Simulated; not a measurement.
# Si6N8, a composed functional: a self-consistent calculation at fixed positions

Program: an electronic-structure code (development build), plane waves with its own PAW datasets. The cell matches entry 1532516 of the Crystallography Open Database, at 0.971 times its volume per atom.

## Input

Lengths are in Å, energies in eV and positions fractional. Keys for the starting density, mixing and convergence are left out.

```yaml
crystal:
  lattice:
    - [0.0, 3.80128327, 3.80128327]
    - [3.80128327, 0.0, 3.80128327]
    - [3.80128327, 3.80128327, 0.0]
  atoms:
    - { symbol: Si, position: [0.625, 0.625, 0.625] }
    - { symbol: Si, position: [0.125, 0.625, 0.625] }
    - { symbol: Si, position: [0.625, 0.625, 0.125] }
    - { symbol: Si, position: [0.625, 0.125, 0.625] }
    - { symbol: Si, position: [0.0, 0.0, 0.0] }
    - { symbol: Si, position: [0.25, 0.25, 0.25] }
    - { symbol: "N", position: [0.3824, 0.3824, 0.3824] }
    - { symbol: "N", position: [0.3972, 0.8676, 0.8676] }
    - { symbol: "N", position: [0.3824, 0.3824, 0.8528] }
    - { symbol: "N", position: [0.8676, 0.3972, 0.8676] }
    - { symbol: "N", position: [0.8528, 0.3824, 0.3824] }
    - { symbol: "N", position: [0.8676, 0.8676, 0.8676] }
    - { symbol: "N", position: [0.3824, 0.8528, 0.3824] }
    - { symbol: "N", position: [0.8676, 0.8676, 0.3972] }
kpoints:
  mp_grid: { grid: [4, 4, 4], shift: [0.0, 0.0, 0.0] }
magnetization:
  spin_polarized: false
scf:
  occupations: { method: fermi_dirac }
hamiltonian:
  pseudopotentials: { kind: paw }
  xc: { exchange: { b88: 0.56, rpbe: 0.44 }, correlation: pbesol }
basis:
  ecutwfc: 420
```

## Result

- Free energy: -6947.5107 eV per cell, -496.2508 eV per atom (its zero depends on the PAW datasets)
- Energy extrapolated to zero smearing: -6947.5107 eV per cell
- Valence electrons: 64
- k-points at the start of the run: 8
- Spin: not polarised

Electrons near each atom are the smooth valence density's integral over a sphere (radii in Å: Si 1.40, N 1.02). The spheres may overlap, only waves up to 11 Å⁻¹ are summed, and the values aren't ionic charges.

| Atom | Electrons |
|---|---|
| Si 1 | 5.96 |
| Si 2 | 5.96 |
| Si 3 | 5.96 |
| Si 4 | 5.96 |
| Si 5 | 5.60 |
| Si 6 | 5.60 |
| N 7 | 5.44 |
| N 8 | 5.44 |
| N 9 | 5.44 |
| N 10 | 5.44 |
| N 11 | 5.44 |
| N 12 | 5.44 |
| N 13 | 5.44 |
| N 14 | 5.44 |

Long-wave Fourier components of the smooth valence density, as its integral over the cell times exp(-iG·r), in electrons:

| h k l | d, Å | Re | Im |
|---|---|---|---|
| 0 0 1 | 4.389 | -2.62 | 2.62 |
| 0 1 0 | 4.389 | -2.62 | 2.62 |
| 1 0 0 | 4.389 | -2.62 | 2.62 |
| 1 1 1 | 4.389 | -2.62 | -2.62 |
| 0 1 -1 | 2.688 | 1.50 | 0.00 |
| 1 0 -1 | 2.688 | 1.50 | 0.00 |
| 1 1 2 | 2.688 | 1.50 | 0.00 |
| 1 2 1 | 2.688 | 1.50 | 0.00 |
| 1 -1 0 | 2.688 | 1.50 | 0.00 |
| 2 1 1 | 2.688 | 1.50 | 0.00 |
| 0 1 2 | 2.292 | 0.53 | 0.53 |
| 0 2 1 | 2.292 | 0.53 | 0.53 |
| 1 0 2 | 2.292 | 0.53 | 0.53 |
| 1 1 -1 | 2.292 | 0.53 | -0.53 |

This state isn't known to be the ground state.
